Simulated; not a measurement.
# Cl6Sn2Mn4, a composed functional: a self-consistent calculation at fixed positions

Program: an electronic-structure code (development build), plane waves with its own PAW datasets. The cell is a known structure type with other elements put in, at an estimated volume. It was generated, and needn't be a real material.

## Input

Lengths are in Å, energies in eV and positions fractional. Keys for the starting density, mixing and convergence are left out.

```yaml
crystal:
  lattice:
    - [3.52119, 6.089834, 0.0]
    - [3.52119, -6.089834, 0.0]
    - [2.30763, 0.0, -6.630349]
  atoms:
    - { symbol: Cl, position: [0.762, 0.244, 0.014] }
    - { symbol: Cl, position: [0.244, 0.762, 0.514] }
    - { symbol: Sn, position: [0.454, 0.272, 0.893] }
    - { symbol: Sn, position: [0.272, 0.454, 0.393] }
    - { symbol: Cl, position: [0.052, 0.896, 0.015] }
    - { symbol: Cl, position: [0.896, 0.052, 0.515] }
    - { symbol: Mn, position: [0.788, 0.952, 0.884] }
    - { symbol: Mn, position: [0.952, 0.788, 0.384] }
    - { symbol: Mn, position: [0.628, 0.114, 0.384] }
    - { symbol: Mn, position: [0.114, 0.628, 0.884] }
    - { symbol: Cl, position: [0.409, 0.591, 0.0] }
    - { symbol: Cl, position: [0.591, 0.409, 0.5] }
kpoints:
  mp_grid: { grid: [3, 3, 3], shift: [0.0, 0.0, 0.5] }
magnetization:
  spin_polarized: false
scf:
  occupations: { method: fermi_dirac }
  lower_state_search: "off"
hamiltonian:
  pseudopotentials: { kind: paw }
  xc: { exchange: rpbe, correlation: pbe }
basis:
  ecutwfc: 420
```

## Result

- Free energy: -34169.9807 eV per cell, -2847.4984 eV per atom (its zero depends on the PAW datasets)
- Energy extrapolated to zero smearing: -34169.5854 eV per cell
- Valence electrons: 130
- k-points at the start of the run: 10
- Spin: not polarised

Electrons near each atom are the smooth valence density's integral over a sphere (radii in Å: Cl 1.28, Sn 1.40, Mn 1.40). The spheres may overlap, only waves up to 11 Å⁻¹ are summed, and the values aren't ionic charges.

| Atom | Electrons |
|---|---|
| Cl 1 | 6.32 |
| Cl 2 | 6.32 |
| Sn 3 | 12.15 |
| Sn 4 | 12.15 |
| Cl 5 | 6.33 |
| Cl 6 | 6.33 |
| Mn 7 | 14.20 |
| Mn 8 | 14.20 |
| Mn 9 | 14.17 |
| Mn 10 | 14.17 |
| Cl 11 | 6.31 |
| Cl 12 | 6.31 |

Long-wave Fourier components of the smooth valence density, as its integral over the cell times exp(-iG·r), in electrons:

| h k l | d, Å | Re | Im |
|---|---|---|---|
| 1 -1 0 | 6.090 | -3.47 | 0.00 |
| 0 1 0 | 5.837 | 4.97 | 4.59 |
| 1 0 0 | 5.837 | 4.97 | 4.59 |
| 0 1 1 | 5.186 | -2.59 | 0.25 |
| 1 0 1 | 5.186 | 2.59 | -0.25 |
| 1 -1 1 | 4.485 | -1.59 | 1.35 |
| 1 -1 -1 | 4.485 | 1.59 | 1.35 |
| 0 1 -1 | 3.863 | 0.60 | 1.65 |
| 1 0 -1 | 3.863 | -0.60 | -1.65 |
| 1 -2 0 | 3.465 | 0.68 | -0.43 |
| 2 -1 0 | 3.465 | 0.68 | 0.43 |
| 1 1 0 | 3.325 | 18.0 | 63.7 |
| 0 1 2 | 3.324 | -3.55 | 3.24 |
| 1 0 2 | 3.324 | -3.55 | 3.24 |

This state isn't known to be the ground state.
